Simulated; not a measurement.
# Li2B2O4, PBE: a self-consistent calculation at fixed positions

Program: an electronic-structure code (development build), plane waves with its own PAW datasets. The cell is a slab in vacuum. It was generated, and needn't be a real material.

## Input

Lengths are in Å, energies in eV and positions fractional. Keys for the starting density, mixing and convergence are left out.

```yaml
crystal:
  lattice:
    - [5.871018, 0.0, 0.0]
    - [-0.035906, -4.420371, 0.0]
    - [0.0, 0.0, 12.133974]
  atoms:
    - { symbol: Li, position: [0.154669, 0.299609, 0.125947] }
    - { symbol: Li, position: [0.910945, 0.81129, 0.122237] }
    - { symbol: B, position: [0.670482, 0.288252, 0.121764] }
    - { symbol: B, position: [0.431097, 0.800295, 0.119749] }
    - { symbol: O, position: [0.216913, 0.911608, 0.049877] }
    - { symbol: O, position: [0.472731, 0.457006, 0.098301] }
    - { symbol: O, position: [0.624393, 0.971948, 0.086676] }
    - { symbol: O, position: [0.864802, 0.393167, 0.054833] }
kpoints:
  mp_grid: { grid: [3, 4, 1], shift: [0.0, 0.5, 0.0] }
magnetization:
  spin_polarized: false
scf:
  occupations: { method: fermi_dirac }
  lower_state_search: "off"
hamiltonian:
  pseudopotentials: { kind: paw }
  xc: pbe
basis:
  ecutwfc: 420
```

## Result

- Free energy: -2993.1985 eV per cell, -374.1498 eV per atom (its zero depends on the PAW datasets)
- Energy extrapolated to zero smearing: -2993.1983 eV per cell
- Valence electrons: 36
- k-points at the start of the run: 6
- Spin: not polarised

Electrons near each atom are the smooth valence density's integral over a sphere (radii in Å: Li 1.40, B 1.15, O 0.95). The spheres may overlap, only waves up to 11 Å⁻¹ are summed, and the values aren't ionic charges.

| Atom | Electrons |
|---|---|
| Li 1 | 3.25 |
| Li 2 | 3.31 |
| B 3 | 4.44 |
| B 4 | 3.86 |
| O 5 | 5.57 |
| O 6 | 5.85 |
| O 7 | 5.91 |
| O 8 | 5.68 |

Long-wave Fourier components of the smooth valence density, as its integral over the cell times exp(-iG·r), in electrons:

| h k l | d, Å | Re | Im |
|---|---|---|---|
| 0 0 1 | 12.134 | 29.5 | -17.9 |
| 0 0 2 | 6.067 | 14.1 | -26.9 |
| 1 0 0 | 5.871 | -4.19 | 1.95 |
| 1 0 1 | 5.285 | -1.50 | 4.75 |
| 1 0 -1 | 5.285 | -4.19 | -1.78 |
| 0 1 0 | 4.420 | 0.72 | -1.10 |
| 1 0 2 | 4.219 | 2.29 | 4.92 |
| 1 0 -2 | 4.219 | -1.84 | -4.25 |
| 0 1 1 | 4.153 | 0.17 | -0.71 |
| 0 1 -1 | 4.153 | 1.57 | -0.93 |
| 0 0 3 | 4.045 | -1.29 | -24.7 |
| 0 1 2 | 3.573 | 0.15 | -0.24 |
| 0 1 -2 | 3.573 | 2.16 | -0.12 |
| 1 -1 0 | 3.545 | -3.67 | -1.59 |

This state isn't known to be the ground state.
